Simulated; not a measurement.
# La2Ga4YLi, PBE: a self-consistent calculation at fixed positions

Program: an electronic-structure code (development build), plane waves with its own PAW datasets. The cell is a stack of two films. It was generated, and needn't be a real material.

## Input

Lengths are in Å, energies in eV and positions fractional. Keys for the starting density, mixing and convergence are left out.

```yaml
crystal:
  lattice:
    - [3.99738, -0.002486, 0.00444]
    - [-2.000843, 3.465713, -0.000253]
    - [0.014778, 0.007558, 13.291368]
  atoms:
    - { symbol: La, position: [0.460907, 0.136427, 0.081428] }
    - { symbol: La, position: [0.830284, 0.894246, 0.294416] }
    - { symbol: Ga, position: [0.651157, 0.387025, 0.768581] }
    - { symbol: Ga, position: [0.688457, 0.43548, 0.51068] }
    - { symbol: Ga, position: [0.372608, 0.845601, 0.828127] }
    - { symbol: Ga, position: [0.308795, 0.666985, 0.44672] }
    - { symbol: "Y", position: [0.059641, 0.131591, 0.649144] }
    - { symbol: Li, position: [0.000177, 0.068248, 0.931689] }
kpoints:
  mp_grid: { grid: [5, 5, 2], shift: [0.0, 0.0, 0.5] }
magnetization:
  spin_polarized: false
scf:
  occupations: { method: gaussian, width: 0.0292 }
  lower_state_search: "off"
hamiltonian:
  pseudopotentials: { kind: paw }
  xc: pbe
basis:
  ecutwfc: 420
```

## Result

- Free energy: -31685.3059 eV per cell, -3960.6632 eV per atom (its zero depends on the PAW datasets)
- Energy extrapolated to zero smearing: -31685.3032 eV per cell
- Valence electrons: 88
- k-points at the start of the run: 25
- Spin: not polarised

Electrons near each atom are the smooth valence density's integral over a sphere (radii in Å: La 1.40, Ga 1.40, Y 1.40, Li 1.40). The spheres may overlap, only waves up to 11 Å⁻¹ are summed, and the values aren't ionic charges.

| Atom | Electrons |
|---|---|
| La 1 | 8.24 |
| La 2 | 8.29 |
| Ga 3 | 12.59 |
| Ga 4 | 12.31 |
| Ga 5 | 12.41 |
| Ga 6 | 12.35 |
| Y 7 | 9.00 |
| Li 8 | 2.88 |

Long-wave Fourier components of the smooth valence density, as its integral over the cell times exp(-iG·r), in electrons:

| h k l | d, Å | Re | Im |
|---|---|---|---|
| 0 0 1 | 13.291 | -14.6 | 15.2 |
| 0 0 2 | 6.646 | -0.95 | 8.91 |
| 0 0 3 | 4.430 | -18.0 | -15.8 |
| 0 1 0 | 3.465 | -2.74 | 0.40 |
| 1 -1 0 | 3.464 | -7.25 | -9.20 |
| 1 0 0 | 3.461 | -14.5 | 1.76 |
| 1 -1 1 | 3.353 | 5.38 | -8.10 |
| 0 1 1 | 3.353 | 23.3 | -5.70 |
| 0 1 -1 | 3.352 | 8.82 | -0.57 |
| 1 -1 -1 | 3.351 | -11.8 | 2.61 |
| 1 0 1 | 3.351 | -3.01 | -9.02 |
| 1 0 -1 | 3.347 | -2.76 | 1.75 |
| 0 0 4 | 3.323 | 11.1 | -9.42 |
| 1 -1 2 | 3.074 | -10.6 | -10.0 |

This state isn't known to be the ground state.
